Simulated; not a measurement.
# Cs2NaVCl6, PBE: a self-consistent calculation at fixed positions

Program: an electronic-structure code (development build), plane waves with its own PAW datasets. The cell is strained, with displaced atoms. It was generated, and needn't be a real material.

## Input

Lengths are in Å, energies in eV and positions fractional. Keys for the starting density, mixing and convergence are left out.

```yaml
crystal:
  lattice:
    - [-0.009038, 5.326322, 5.305197]
    - [5.300375, -0.022769, 5.318928]
    - [5.184404, 5.224082, 0.093202]
  atoms:
    - { symbol: Cs, position: [0.247656, 0.265549, 0.257839] }
    - { symbol: Cs, position: [0.781739, 0.697201, 0.774609] }
    - { symbol: Na, position: [0.525016, 0.51579, 0.490824] }
    - { symbol: V, position: [0.980922, 0.019247, 0.98875] }
    - { symbol: Cl, position: [0.241838, 0.81096, 0.72559] }
    - { symbol: Cl, position: [0.778625, 0.217453, 0.786597] }
    - { symbol: Cl, position: [0.752203, 0.211844, 0.235589] }
    - { symbol: Cl, position: [0.212371, 0.761039, 0.230965] }
    - { symbol: Cl, position: [0.773114, 0.788208, 0.211808] }
    - { symbol: Cl, position: [0.251731, 0.257714, 0.712509] }
kpoints:
  mp_grid: { grid: [3, 3, 3], shift: [0.5, 0.5, 0.0] }
magnetization:
  spin_polarized: false
scf:
  occupations: { method: fermi_dirac }
  lower_state_search: "off"
hamiltonian:
  pseudopotentials: { kind: paw }
  xc: pbe
basis:
  ecutwfc: 420
```

## Result

- Free energy: -22233.0206 eV per cell, -2223.3021 eV per atom (its zero depends on the PAW datasets)
- Energy extrapolated to zero smearing: -22232.8371 eV per cell
- Valence electrons: 82
- k-points at the start of the run: 14
- Spin: not polarised

Electrons near each atom are the smooth valence density's integral over a sphere (radii in Å: Cs 1.40, Na 1.40, V 1.40, Cl 1.28). The spheres may overlap, only waves up to 11 Å⁻¹ are summed, and the values aren't ionic charges.

| Atom | Electrons |
|---|---|
| Cs 1 | 6.69 |
| Cs 2 | 6.68 |
| Na 3 | 8.19 |
| V 4 | 12.25 |
| Cl 5 | 6.23 |
| Cl 6 | 6.33 |
| Cl 7 | 6.26 |
| Cl 8 | 6.21 |
| Cl 9 | 6.27 |
| Cl 10 | 6.20 |

Long-wave Fourier components of the smooth valence density, as the integral over the cell of the density times exp(-iG·r), in electrons:

| h k l | d, Å | Re | Im |
|---|---|---|---|
| 0 1 0 | 6.139 | 6.90 | -1.15 |
| 1 0 0 | 6.117 | 8.37 | 2.28 |
| 1 1 1 | 6.104 | 11.9 | 2.55 |
| 0 0 1 | 5.961 | 5.59 | 0.12 |
| 1 0 1 | 5.285 | 18.6 | 7.29 |
| 1 1 0 | 5.264 | 17.6 | 0.73 |
| 0 1 1 | 5.245 | 18.4 | -0.41 |
| 1 -1 0 | 3.768 | 16.2 | 0.33 |
| 2 1 1 | 3.759 | 16.2 | -1.35 |
| 1 2 1 | 3.754 | 17.0 | -0.10 |
| 0 1 -1 | 3.701 | 15.6 | -0.44 |
| 1 1 2 | 3.679 | 16.3 | -0.53 |
| 1 0 -1 | 3.678 | 16.1 | 3.55 |
| 2 0 1 | 3.212 | -2.74 | 5.14 |

This state isn't known to be the ground state.
